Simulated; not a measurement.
# Cl7Mg2Cs3, LDA: a self-consistent calculation at fixed positions

Program: an electronic-structure code (development build), plane waves with its own PAW datasets. The cell is disordered. It was generated, and needn't be a real material.

## Input

Lengths are in Å, energies in eV and positions fractional. Keys for the starting density, mixing and convergence are left out.

```yaml
crystal:
  lattice:
    - [6.682238, -1.060779, -0.075114]
    - [-0.071628, 7.544934, -0.639006]
    - [-0.927019, 0.097205, 7.398955]
  atoms:
    - { symbol: Cl, position: [0.333475, 0.685579, 0.224859] }
    - { symbol: Cl, position: [0.67954, 0.833958, 0.857731] }
    - { symbol: Cl, position: [0.706467, 0.894665, 0.543321] }
    - { symbol: Cl, position: [0.508856, 0.544423, 0.932777] }
    - { symbol: Cl, position: [0.091792, 0.63412, 0.448891] }
    - { symbol: Mg, position: [0.185733, 0.753544, 0.812703] }
    - { symbol: Mg, position: [0.887527, 0.620302, 0.107891] }
    - { symbol: Cs, position: [0.088238, 0.051446, 0.332731] }
    - { symbol: Cs, position: [0.059716, 0.279283, 0.847826] }
    - { symbol: Cl, position: [0.449629, 0.023297, 0.071943] }
    - { symbol: Cl, position: [0.438768, 0.004622, 0.677886] }
    - { symbol: Cs, position: [0.611545, 0.447992, 0.486487] }
kpoints:
  mp_grid: { grid: [3, 3, 3], shift: [0.0, 0.5, 0.5] }
magnetization:
  spin_polarized: false
scf:
  occupations: { method: fermi_dirac }
  lower_state_search: "off"
hamiltonian:
  pseudopotentials: { kind: paw }
  xc: lda
basis:
  ecutwfc: 420
```

## Result

- Free energy: -27635.0533 eV per cell, -2302.9211 eV per atom (its zero depends on the PAW datasets)
- Energy extrapolated to zero smearing: -27634.9177 eV per cell
- Valence electrons: 96
- k-points at the start of the run: 14
- Spin: not polarised

Electrons near each atom are the smooth valence density's integral over a sphere (radii in Å: Cl 1.28, Mg 1.40, Cs 1.40). The spheres may overlap, only waves up to 11 Å⁻¹ are summed, and the values aren't ionic charges.

| Atom | Electrons |
|---|---|
| Cl 1 | 6.17 |
| Cl 2 | 6.18 |
| Cl 3 | 6.18 |
| Cl 4 | 6.20 |
| Cl 5 | 6.18 |
| Mg 6 | 8.62 |
| Mg 7 | 8.69 |
| Cs 8 | 6.68 |
| Cs 9 | 6.66 |
| Cl 10 | 6.13 |
| Cl 11 | 6.21 |
| Cs 12 | 6.67 |

Long-wave Fourier components of the smooth valence density, as its integral over the cell times exp(-iG·r), in electrons:

| h k l | d, Å | Re | Im |
|---|---|---|---|
| 0 1 0 | 7.436 | 0.41 | 24.2 |
| 0 0 1 | 7.356 | 5.57 | 5.53 |
| 1 0 0 | 6.599 | -2.88 | -5.26 |
| 0 1 -1 | 5.494 | -4.13 | -1.40 |
| 1 -1 0 | 5.434 | -6.77 | -3.41 |
| 1 0 -1 | 5.324 | -0.90 | 3.33 |
| 0 1 1 | 5.000 | -4.55 | 10.2 |
| 1 0 1 | 4.583 | -1.15 | -7.86 |
| 1 1 0 | 4.553 | -5.32 | -3.16 |
| 1 -1 -1 | 4.489 | 6.37 | 2.97 |
| 1 -1 1 | 4.261 | -9.00 | -2.60 |
| 1 1 -1 | 4.185 | -6.02 | -2.80 |
| 0 2 0 | 3.718 | 3.82 | -9.41 |
| 0 0 2 | 3.678 | 2.31 | 5.90 |

This state isn't known to be the ground state.
